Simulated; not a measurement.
# Fe4P4, PBE: a self-consistent calculation at fixed positions

Program: an electronic-structure code (development build), plane waves with its own PAW datasets. The cell is disordered. It was generated, and needn't be a real material.

## Input

Lengths are in Å, energies in eV and positions fractional. Keys for the starting density, mixing and convergence are left out.

```yaml
crystal:
  lattice:
    - [4.275382, 1.080279, -0.14781]
    - [-0.229929, 4.522553, 0.24426]
    - [0.37372, 0.33567, 4.820566]
  atoms:
    - { symbol: Fe, position: [0.147364, 0.113565, 0.954508] }
    - { symbol: Fe, position: [0.03075, 0.309489, 0.473693] }
    - { symbol: Fe, position: [0.412614, 0.866093, 0.374887] }
    - { symbol: Fe, position: [0.513342, 0.36915, 0.212647] }
    - { symbol: P, position: [0.933644, 0.792272, 0.269263] }
    - { symbol: P, position: [0.116544, 0.625975, 0.884144] }
    - { symbol: P, position: [0.594789, 0.534358, 0.753251] }
    - { symbol: P, position: [0.767582, 0.946679, 0.668302] }
kpoints:
  mp_grid: { grid: [4, 4, 4], shift: [0.0, 0.0, 0.0] }
magnetization:
  spin_polarized: false
scf:
  occupations: { method: fermi_dirac }
  lower_state_search: "off"
hamiltonian:
  pseudopotentials: { kind: paw }
  xc: pbe
basis:
  ecutwfc: 420
```

## Result

- Free energy: -20940.5509 eV per cell, -2617.5689 eV per atom (its zero depends on the PAW datasets)
- Energy extrapolated to zero smearing: -20940.3592 eV per cell
- Valence electrons: 84
- k-points at the start of the run: 36
- Spin: not polarised

Electrons near each atom are the smooth valence density's integral over a sphere (radii in Å: Fe 1.40, P 1.39). The spheres may overlap, only waves up to 11 Å⁻¹ are summed, and the values aren't ionic charges.

| Atom | Electrons |
|---|---|
| Fe 1 | 16.16 |
| Fe 2 | 16.20 |
| Fe 3 | 16.41 |
| Fe 4 | 15.92 |
| P 5 | 5.46 |
| P 6 | 5.58 |
| P 7 | 5.27 |
| P 8 | 5.50 |

Long-wave Fourier components of the smooth valence density, as its integral over the cell times exp(-iG·r), in electrons:

| h k l | d, Å | Re | Im |
|---|---|---|---|
| 0 0 1 | 4.809 | -6.42 | -16.6 |
| 0 1 0 | 4.423 | 3.67 | -14.4 |
| 1 0 0 | 4.326 | -0.75 | -15.4 |
| 0 1 1 | 3.449 | 1.35 | -0.74 |
| 1 1 0 | 3.432 | -0.02 | -21.5 |
| 1 0 1 | 3.276 | -1.84 | 12.2 |
| 1 0 -1 | 3.160 | 2.73 | -20.7 |
| 0 1 -1 | 3.091 | 5.19 | -8.02 |
| 1 1 1 | 2.957 | 10.4 | 3.63 |
| 1 -1 0 | 2.837 | 6.61 | 2.63 |
| 1 1 -1 | 2.654 | 6.95 | 12.6 |
| 1 -1 -1 | 2.495 | 23.3 | -20.2 |
| 0 0 2 | 2.405 | 6.73 | 14.3 |
| 1 -1 1 | 2.396 | 13.7 | -11.9 |

This state isn't known to be the ground state.
